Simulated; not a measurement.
# Rh5Hf2, a composed functional: a self-consistent calculation at fixed positions

Program: an electronic-structure code (development build), plane waves with its own PAW datasets. The cell is a crystal's, with a point defect. It was generated, and needn't be a real material.

## Input

Lengths are in Å, energies in eV and positions fractional. Keys for the starting density, mixing and convergence are left out.

```yaml
crystal:
  lattice:
    - [8.006217, 0.076227, 0.101691]
    - [0.038113, 3.856277, -0.076122]
    - [0.050846, -0.076122, 3.922569]
  atoms:
    - { symbol: Rh, position: [0.499218, 0.494742, 0.485892] }
    - { symbol: Rh, position: [0.251253, 0.985508, 0.508487] }
    - { symbol: Rh, position: [0.745848, 0.005727, 0.502589] }
    - { symbol: Rh, position: [0.251478, 0.493653, 0.005121] }
    - { symbol: Rh, position: [0.74437, 0.507388, 0.989125] }
    - { symbol: Hf, position: [0.000317, 0.985621, 0.995608] }
    - { symbol: Hf, position: [0.498281, 0.003319, 0.00131] }
kpoints:
  mp_grid: { grid: [3, 5, 5], shift: [0.0, 0.5, 0.0] }
magnetization:
  spin_polarized: false
scf:
  occupations: { method: fermi_dirac }
  lower_state_search: "off"
hamiltonian:
  pseudopotentials: { kind: paw }
  xc:
    exchange: { pbe: { weight: 1.0, kappa: 0.993, mu: 0.2125 } }
    correlation: { pbe: { weight: 1.0, beta: 0.0811 } }
basis:
  ecutwfc: 420
```

## Result

- Free energy: -63398.2465 eV per cell, -9056.8924 eV per atom (its zero depends on the PAW datasets)
- Energy extrapolated to zero smearing: -63398.1302 eV per cell
- Valence electrons: 137
- k-points at the start of the run: 38
- Spin: not polarised

Electrons near each atom are the smooth valence density's integral over a sphere (radii in Å: Rh 1.40, Hf 1.40). The spheres may overlap, only waves up to 11 Å⁻¹ are summed, and the values aren't ionic charges.

| Atom | Electrons |
|---|---|
| Rh 1 | 16.46 |
| Rh 2 | 16.35 |
| Rh 3 | 16.34 |
| Rh 4 | 16.37 |
| Rh 5 | 16.36 |
| Hf 6 | 23.88 |
| Hf 7 | 24.23 |

Long-wave Fourier components of the smooth valence density, as its integral over the cell times exp(-iG·r), in electrons:

| h k l | d, Å | Re | Im |
|---|---|---|---|
| 1 0 0 | 8.003 | -17.1 | -0.40 |
| 2 0 0 | 4.002 | 1.69 | -0.67 |
| 0 0 1 | 3.919 | 27.3 | 0.60 |
| 0 1 0 | 3.853 | 27.0 | 1.74 |
| 1 0 1 | 3.557 | 11.0 | 1.51 |
| 1 1 0 | 3.500 | 12.4 | 2.36 |
| 1 0 -1 | 3.484 | 12.4 | -1.94 |
| 1 -1 0 | 3.445 | 11.3 | -2.61 |
| 2 0 1 | 2.837 | 23.2 | -1.64 |
| 2 1 0 | 2.804 | 22.9 | 0.52 |
| 0 1 -1 | 2.804 | 3.13 | -0.56 |
| 2 0 -1 | 2.764 | 22.7 | 1.66 |
| 2 -1 0 | 2.748 | 22.6 | 0.16 |
| 0 1 1 | 2.695 | 3.01 | 2.49 |

This state isn't known to be the ground state.
